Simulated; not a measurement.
# Co2F6K2, PBE +U: a self-consistent calculation at fixed positions

Program: an electronic-structure code (development build), plane waves with its own PAW datasets. The cell is a known structure type with other elements put in, at an estimated volume. It was generated, and needn't be a real material.

## Input

Lengths are in Å, energies in eV and positions fractional. Keys for the starting density, mixing and convergence are left out.

```yaml
crystal:
  lattice:
    - [4.07959814, 0.0, 0.0]
    - [0.0, 4.07959814, 0.0]
    - [0.0, 0.0, 8.15919628]
  symmetry: { detect: false, time_reversal: true }
  atoms:
    - { symbol: Co, position: [0.0, 0.0, 0.0], spin: 3.0 }
    - { symbol: Co, position: [0.0, 0.0, 0.5], spin: -3.0 }
    - { symbol: F, position: [0.5, 0.0, 0.0] }
    - { symbol: F, position: [0.5, 0.0, 0.5] }
    - { symbol: F, position: [0.0, 0.5, 0.0] }
    - { symbol: F, position: [0.0, 0.5, 0.5] }
    - { symbol: F, position: [0.0, 0.0, 0.25] }
    - { symbol: F, position: [0.0, 0.0, 0.75] }
    - { symbol: K, position: [0.5, 0.5, 0.25] }
    - { symbol: K, position: [0.5, 0.5, 0.75] }
kpoints:
  mp_grid: { grid: [5, 5, 3], shift: [0.0, 0.0, 0.5] }
magnetization:
  spin_polarized: true
scf:
  occupations: { method: gaussian, width: 0.0816 }
hamiltonian:
  pseudopotentials: { kind: paw }
  xc: pbe
  hubbard:
    projectors: all-electron-ortho-atomic
    sites: [{ species: Co, l: d, u_eff: 6.4 }]
basis:
  ecutwfc: 420
```

## Result

- Free energy: -18181.7419 eV per cell, -1818.1742 eV per atom (its zero depends on the PAW datasets)
- Energy extrapolated to zero smearing: -18181.7419 eV per cell
- Valence electrons: 94
- k-points at the start of the run: 38
- Spin: collinear
- Total spin moment of the cell: about 0.0 μB

Electrons near each atom are the smooth valence density's integral over a sphere (radii in Å: Co 1.39, F 0.96, K 1.40). The spheres may overlap, only waves up to 11 Å⁻¹ are summed, and the values aren't ionic charges. The spin moments are the program's own, from other spheres that don't overlap.

| Atom | Electrons | Spin moment, μB |
|---|---|---|
| Co 1 | 16.43 | 2.65 |
| Co 2 | 16.43 | -2.65 |
| F 3 | 6.73 | 0.04 |
| F 4 | 6.73 | -0.04 |
| F 5 | 6.73 | 0.04 |
| F 6 | 6.73 | -0.04 |
| F 7 | 6.73 | 0.00 |
| F 8 | 6.73 | 0.00 |
| K 9 | 7.82 | 0.00 |
| K 10 | 7.82 | 0.00 |

Long-wave Fourier components of the smooth valence density, as its integral over the cell times exp(-iG·r), in electrons:

| h k l | d, Å | Re | Im |
|---|---|---|---|
| 0 0 2 | 4.080 | 27.7 | 0.00 |
| 0 1 0 | 4.080 | 27.7 | 0.00 |
| 1 0 0 | 4.080 | 27.7 | 0.00 |
| 0 1 1 | 3.649 | -0.03 | 0.00 |
| 0 1 -1 | 3.649 | 0.03 | 0.00 |
| 0 1 2 | 2.885 | 23.2 | 0.00 |
| 0 1 -2 | 2.885 | 23.2 | 0.00 |
| 1 0 2 | 2.885 | 23.1 | 0.00 |
| 1 0 -2 | 2.885 | 23.3 | 0.00 |
| 1 1 0 | 2.885 | 23.2 | 0.00 |
| 1 -1 0 | 2.885 | 23.2 | 0.00 |
| 1 1 1 | 2.720 | 0.04 | 0.00 |
| 1 1 -1 | 2.720 | 0.06 | 0.00 |
| 1 -1 1 | 2.720 | -0.04 | 0.00 |

This state isn't known to be the ground state.
